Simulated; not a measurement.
# C2H4, r2SCAN: a self-consistent calculation at fixed positions

Program: an electronic-structure code (development build), plane waves with its own PAW datasets. The system is an isolated atom, molecule or cluster in a periodic box.

## Input

Lengths are in Å, energies in eV and positions fractional. Keys for the starting density, mixing and convergence are left out.

```yaml
crystal:
  lattice:
    - [10.613813, 0.0, 0.0]
    - [0.0, 12.213823, 0.0]
    - [0.0, 0.0, 11.269909]
  atoms:
    - { symbol: C, position: [0.452188846, 0.546283758, 0.435101362], spin: 2.0 }
    - { symbol: C, position: [0.499890572, 0.449054753, 0.508145405] }
    - { symbol: H, position: [0.521421722, 0.610593008, 0.434198133] }
    - { symbol: H, position: [0.536971448, 0.389406992, 0.448103043] }
    - { symbol: H, position: [0.425799939, 0.415756946, 0.558953469] }
    - { symbol: H, position: [0.574200061, 0.477190953, 0.565801867] }
kpoints:
  mp_grid: { grid: [1, 1, 1], shift: [0.0, 0.0, 0.0] }
magnetization:
  spin_polarized: true
scf:
  occupations: { method: cold, width: 0.0415 }
hamiltonian:
  pseudopotentials: { kind: paw }
  xc: r2scan
basis:
  ecutwfc: 500
```

## Result

- Free energy: -563.7988 eV per cell, -93.9665 eV per atom (its zero depends on the PAW datasets)
- Energy extrapolated to zero smearing: -563.7988 eV per cell
- Valence electrons: 12
- k-points at the start of the run: 1
- Spin: collinear
- Total spin moment of the cell: about 2.0 μB

Electrons near each atom are the smooth valence density's integral over a sphere (radii in Å: C 1.06, H 0.66). The spheres may overlap, only waves up to 11 Å⁻¹ are summed, and the values aren't ionic charges. The spin moments are the program's own, from other spheres that don't overlap.

| Atom | Electrons | Spin moment, μB |
|---|---|---|
| C 1 | 3.83 | 0.35 |
| C 2 | 4.69 | 0.00 |
| H 3 | 0.88 | 0.01 |
| H 4 | 0.90 | 0.02 |
| H 5 | 0.92 | 0.01 |
| H 6 | 0.89 | 0.02 |

Long-wave Fourier components of the smooth valence density, as its integral over the cell times exp(-iG·r), in electrons:

| h k l | d, Å | Re | Im |
|---|---|---|---|
| 0 1 0 | 12.214 | -10.7 | -0.70 |
| 0 0 1 | 11.270 | -10.9 | -1.33 |
| 1 0 0 | 10.614 | -11.1 | -0.86 |
| 0 1 1 | 8.283 | 10.5 | 1.89 |
| 0 1 -1 | 8.283 | 8.98 | -0.37 |
| 1 1 0 | 8.011 | 10.1 | 1.46 |
| 1 -1 0 | 8.011 | 9.62 | 0.12 |
| 1 0 1 | 7.727 | 9.79 | 2.00 |
| 1 0 -1 | 7.727 | 10.5 | -0.51 |
| 1 1 1 | 6.530 | -9.60 | -2.65 |
| 1 1 -1 | 6.530 | -8.91 | -0.17 |
| 1 -1 1 | 6.530 | -7.74 | -0.85 |
| 1 -1 -1 | 6.530 | -9.85 | 0.92 |
| 0 2 0 | 6.107 | 7.37 | 1.18 |

This state isn't known to be the ground state.
